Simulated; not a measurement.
# Li2S3Tm, a composed functional: a self-consistent calculation at fixed positions

Program: an electronic-structure code (development build), plane waves with its own PAW datasets. The cell is a known structure type with other elements put in, at an estimated volume. It was generated, and needn't be a real material.

## Input

Lengths are in Å, energies in eV and positions fractional. Keys for the starting density, mixing and convergence are left out.

```yaml
crystal:
  lattice:
    - [0.0, 5.00736392, 0.0]
    - [5.38277534, -2.50368146, 0.0]
    - [0.0, 0.0, -3.92942585]
  atoms:
    - { symbol: Li, position: [0.6595, 0.319, 0.5] }
    - { symbol: Li, position: [0.3405, 0.681, 0.5] }
    - { symbol: S, position: [0.5, 0.0, 0.0] }
    - { symbol: S, position: [0.8569, 0.7138, 0.5] }
    - { symbol: S, position: [0.1431, 0.2862, 0.5] }
    - { symbol: Tm, position: [0.0, 0.0, 0.0] }
kpoints:
  mp_grid: { grid: [4, 4, 5], shift: [0.0, 0.5, 0.5] }
magnetization:
  spin_polarized: false
scf:
  occupations: { method: fermi_dirac, width: 0.1049 }
  lower_state_search: "off"
hamiltonian:
  pseudopotentials: { kind: paw }
  xc: { exchange: { b88: 0.86, slater: 0.14 }, correlation: lyp }
basis:
  ecutwfc: 420
```

## Result

- Free energy: -15999.3594 eV per cell, -2666.5599 eV per atom (its zero depends on the PAW datasets)
- Energy extrapolated to zero smearing: -15999.1721 eV per cell
- Valence electrons: 47
- k-points at the start of the run: 18
- Spin: not polarised

Electrons near each atom are the smooth valence density's integral over a sphere (radii in Å: Li 1.40, S 1.32, Tm 1.40). The spheres may overlap, only waves up to 11 Å⁻¹ are summed, and the values aren't ionic charges.

| Atom | Electrons |
|---|---|
| Li 1 | 3.08 |
| Li 2 | 3.08 |
| S 3 | 5.45 |
| S 4 | 5.49 |
| S 5 | 5.49 |
| Tm 6 | 21.27 |

Long-wave Fourier components of the smooth valence density, as its integral over the cell times exp(-iG·r), in electrons:

| h k l | d, Å | Re | Im |
|---|---|---|---|
| 0 1 0 | 5.383 | 20.4 | 0.00 |
| 1 0 0 | 4.540 | 17.5 | 0.00 |
| 1 -1 0 | 4.540 | 17.5 | 0.00 |
| 0 0 1 | 3.929 | 9.82 | 0.00 |
| 0 1 1 | 3.174 | 22.1 | 0.00 |
| 0 1 -1 | 3.174 | 22.1 | 0.00 |
| 1 0 1 | 2.971 | 11.7 | 0.00 |
| 1 0 -1 | 2.971 | 11.7 | 0.00 |
| 1 -1 1 | 2.971 | 11.7 | 0.00 |
| 1 -1 -1 | 2.971 | 11.7 | 0.00 |
| 1 1 0 | 2.917 | 11.9 | 0.00 |
| 1 -2 0 | 2.917 | 11.9 | 0.00 |
| 0 2 0 | 2.691 | 10.7 | 0.00 |
| 2 -1 0 | 2.504 | 22.8 | 0.00 |

This state isn't known to be the ground state.
